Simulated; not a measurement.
# B2Sn5Rh6, PBE: a self-consistent calculation at fixed positions

Program: an electronic-structure code (development build), plane waves with its own PAW datasets. The cell is disordered. It was generated, and needn't be a real material.

## Input

Lengths are in Å, energies in eV and positions fractional. Keys for the starting density, mixing and convergence are left out.

```yaml
crystal:
  lattice:
    - [5.881192, -2.129787, -0.306508]
    - [-0.642407, 6.971806, 0.239275]
    - [0.807587, -0.819891, 5.735191]
  atoms:
    - { symbol: B, position: [0.42007, 0.394393, 0.614884] }
    - { symbol: Sn, position: [0.66172, 0.450294, 0.221773] }
    - { symbol: Sn, position: [0.628731, 0.098567, 0.656745] }
    - { symbol: Sn, position: [0.831872, 0.866091, 0.10075] }
    - { symbol: B, position: [0.369567, 0.411483, 0.982636] }
    - { symbol: Sn, position: [0.09244, 0.736313, 0.314152] }
    - { symbol: Sn, position: [0.519251, 0.035241, 0.196919] }
    - { symbol: Rh, position: [0.472505, 0.704806, 0.442506] }
    - { symbol: Rh, position: [0.792441, 0.544744, 0.772631] }
    - { symbol: Rh, position: [0.955404, 0.294986, 0.970929] }
    - { symbol: Rh, position: [0.007907, 0.986904, 0.667403] }
    - { symbol: Rh, position: [0.256097, 0.773443, 0.859618] }
    - { symbol: Rh, position: [0.041284, 0.355796, 0.430852] }
kpoints:
  mp_grid: { grid: [3, 3, 3], shift: [0.5, 0.5, 0.5] }
magnetization:
  spin_polarized: false
scf:
  occupations: { method: fermi_dirac }
  lower_state_search: "off"
hamiltonian:
  pseudopotentials: { kind: paw }
  xc: pbe
basis:
  ecutwfc: 420
```

## Result

- Free energy: -68843.2858 eV per cell, -5295.6374 eV per atom (its zero depends on the PAW datasets)
- Energy extrapolated to zero smearing: -68843.1113 eV per cell
- Valence electrons: 178
- k-points at the start of the run: 14
- Spin: not polarised

Electrons near each atom are the smooth valence density's integral over a sphere (radii in Å: B 1.15, Sn 1.40, Rh 1.40). The spheres may overlap, only waves up to 11 Å⁻¹ are summed, and the values aren't ionic charges.

| Atom | Electrons |
|---|---|
| B 1 | 2.34 |
| Sn 2 | 12.61 |
| Sn 3 | 12.38 |
| Sn 4 | 12.46 |
| B 5 | 2.31 |
| Sn 6 | 12.58 |
| Sn 7 | 12.58 |
| Rh 8 | 16.35 |
| Rh 9 | 16.21 |
| Rh 10 | 16.23 |
| Rh 11 | 16.09 |
| Rh 12 | 16.15 |
| Rh 13 | 16.08 |

Long-wave Fourier components of the smooth valence density, as its integral over the cell times exp(-iG·r), in electrons:

| h k l | d, Å | Re | Im |
|---|---|---|---|
| 0 1 0 | 6.321 | -1.99 | 13.4 |
| 0 0 1 | 5.786 | -3.74 | 1.54 |
| 1 0 0 | 5.643 | 18.1 | 17.1 |
| 1 -1 0 | 5.502 | -23.2 | 5.71 |
| 0 1 -1 | 4.427 | 0.17 | -10.0 |
| 1 -1 1 | 4.317 | 0.35 | -9.88 |
| 1 0 1 | 4.229 | 6.69 | 22.2 |
| 0 1 1 | 4.125 | 4.60 | 4.52 |
| 1 0 -1 | 3.874 | 7.13 | -3.88 |
| 1 -1 -1 | 3.723 | -9.68 | -13.1 |
| 1 1 0 | 3.539 | 12.7 | -16.2 |
| 1 -2 0 | 3.436 | -15.5 | 1.31 |
| 0 2 0 | 3.161 | -2.79 | 12.9 |
| 1 -2 1 | 3.139 | -21.1 | 12.9 |

This state isn't known to be the ground state.
